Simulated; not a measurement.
# Si2Mo2PrC, r2SCAN with spin-orbit coupling: a self-consistent calculation at fixed positions

Program: an electronic-structure code (development build), plane waves with its own PAW datasets. The cell matches entry 8102954 of the Crystallography Open Database, at 1.014 times its volume per atom.

## Input

Lengths are in Å, energies in eV and positions fractional. Keys for the starting density, mixing and convergence are left out.

```yaml
crystal:
  lattice:
    - [4.233309, 0.0, 0.0]
    - [0.0, 4.233309, 0.0]
    - [0.0, 0.0, 5.434215]
  atoms:
    - { symbol: Si, position: [0.5, 0.5, 0.2788] }
    - { symbol: Si, position: [0.5, 0.5, 0.7212] }
    - { symbol: Mo, position: [0.0, 0.5, 0.0], spin: 2, spin_axis: [1.0, 0.0, 0.0] }
    - { symbol: Mo, position: [0.5, 0.0, 0.0], spin: 2, spin_axis: [1.0, 0.0, 0.0] }
    - { symbol: Pr, position: [0.0, 0.0, 0.5], spin: 2, spin_axis: [1.0, 0.0, 0.0] }
    - { symbol: C, position: [0.0, 0.0, 0.0] }
kpoints:
  mp_grid: { grid: [4, 4, 4], shift: [0.5, 0.5, 0.5] }
magnetization:
  noncollinear: true
  spin_orbit: true
scf:
  occupations: { method: fermi_dirac, width: 0.13 }
hamiltonian:
  pseudopotentials: { kind: paw_fr }
  xc: r2scan
basis:
  ecutwfc: 500
```

## Result

- Free energy: -18389.7452 eV per cell, -3064.9575 eV per atom (its zero depends on the PAW datasets)
- Energy extrapolated to zero smearing: -18389.6256 eV per cell
- Valence electrons: 53
- k-points at the start of the run: 8
- Spin: spinor wavefunctions
- Total spin moment of the cell: about (2.0, 0.0, 0.0) μB

Electrons near each atom are the smooth valence density's integral over a sphere (radii in Å: Si 1.40, Mo 1.40, Pr 1.40, C 1.06). The spheres may overlap, only waves up to 11 Å⁻¹ are summed, and the values aren't ionic charges. The spin moments are the program's own, under a smooth weight round each atom that overlaps its neighbours', so an atom can show some of a neighbour's spin and they needn't add up to the total.

| Atom | Electrons | Spin moment (x, y, z), μB |
|---|---|---|
| Si 1 | 3.64 | -0.01, 0.00, 0.00 |
| Si 2 | 3.64 | -0.01, 0.00, 0.00 |
| Mo 3 | 12.95 | -0.04, 0.00, 0.00 |
| Mo 4 | 12.94 | -0.08, 0.00, 0.00 |
| Pr 5 | 10.44 | 1.90, 0.00, 0.00 |
| C 6 | 3.98 | 0.00, 0.00, 0.00 |

Long-wave Fourier components of the smooth valence density, as its integral over the cell times exp(-iG·r), in electrons:

| h k l | d, Å | Re | Im |
|---|---|---|---|
| 0 0 1 | 5.434 | 15.7 | 0.00 |
| 0 1 0 | 4.233 | 6.97 | 0.00 |
| 1 0 0 | 4.233 | 6.98 | 0.00 |
| 0 1 1 | 3.340 | -3.36 | 0.00 |
| 0 1 -1 | 3.340 | -3.36 | 0.00 |
| 1 0 1 | 3.340 | -3.36 | 0.00 |
| 1 0 -1 | 3.340 | -3.36 | 0.00 |
| 1 1 0 | 2.993 | -5.30 | 0.00 |
| 1 -1 0 | 2.993 | -5.30 | 0.00 |
| 0 0 2 | 2.717 | 19.2 | 0.00 |
| 1 1 1 | 2.622 | -15.9 | 0.00 |
| 1 1 -1 | 2.622 | -15.9 | 0.00 |
| 1 -1 1 | 2.622 | -15.9 | 0.00 |
| 1 -1 -1 | 2.622 | -15.9 | 0.00 |

This state isn't known to be the ground state. An open f shell has many self-consistent states, and a run often ends in a higher one.
